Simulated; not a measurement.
# Au2Lu, a composed functional: a self-consistent calculation at fixed positions

Program: an electronic-structure code (development build), plane waves with its own PAW datasets. The cell is a known structure type with other elements put in, at an estimated volume. It was generated, and needn't be a real material.

## Input

Lengths are in Å, energies in eV and positions fractional. Keys for the starting density, mixing and convergence are left out.

```yaml
crystal:
  lattice:
    - [4.695759, 0.0, 0.0]
    - [-2.347879, 4.06665, 0.0]
    - [0.0, 0.0, 3.06962]
  atoms:
    - { symbol: Au, position: [0.3333, 0.6667, 0.45] }
    - { symbol: Au, position: [0.6667, 0.3333, 0.55] }
    - { symbol: Lu, position: [0.0, 0.0, 0.0] }
kpoints:
  mp_grid: { grid: [3, 3, 4], shift: [0, 0, 0] }
magnetization:
  spin_polarized: false
scf:
  occupations: { method: fermi_dirac }
hamiltonian:
  pseudopotentials: { kind: paw }
  xc:
    exchange: pbe
    correlation: pbe
    exx: { coeff: 0.115, omega: 0.136 }
basis:
  ecutwfc: 420
```

## Result

The hybrid ran on the mesh above. Its free energy and density were then corrected to a 5×5×6 mesh, by adding the change that a PBE run showed between the two meshes.

- Free energy: -41035.5606 eV per cell, -13678.5202 eV per atom (its zero depends on the PAW datasets)
- Valence electrons: 63
- k-points at the start of the run: 14
- Spin: not polarised

Electrons near each atom are the smooth valence density's integral over a sphere (radii in Å: Au 1.40, Lu 1.40). The spheres may overlap, only waves up to 11 Å⁻¹ are summed, and the values aren't ionic charges.

| Atom | Electrons |
|---|---|
| Au 1 | 17.99 |
| Au 2 | 17.99 |
| Lu 3 | 22.86 |

Long-wave Fourier components of the smooth valence density, as its integral over the cell times exp(-iG·r), in electrons:

| h k l | d, Å | Re | Im |
|---|---|---|---|
| 0 1 0 | 4.067 | 5.37 | 0.00 |
| 1 0 0 | 4.067 | 5.37 | 0.00 |
| 1 -1 0 | 4.067 | 5.35 | 0.00 |
| 0 0 1 | 3.070 | -5.38 | 0.00 |
| 0 1 1 | 2.450 | 29.0 | 0.00 |
| 0 1 -1 | 2.450 | 18.9 | 0.00 |
| 1 0 1 | 2.450 | 18.9 | 0.00 |
| 1 0 -1 | 2.450 | 29.0 | 0.00 |
| 1 -1 1 | 2.450 | 29.0 | 0.00 |
| 1 -1 -1 | 2.450 | 18.9 | 0.00 |
| 1 1 0 | 2.348 | 32.3 | 0.00 |
| 1 -2 0 | 2.348 | 32.3 | 0.00 |
| 2 -1 0 | 2.348 | 32.3 | 0.00 |
| 0 2 0 | 2.033 | 5.48 | 0.00 |

This state isn't known to be the ground state.
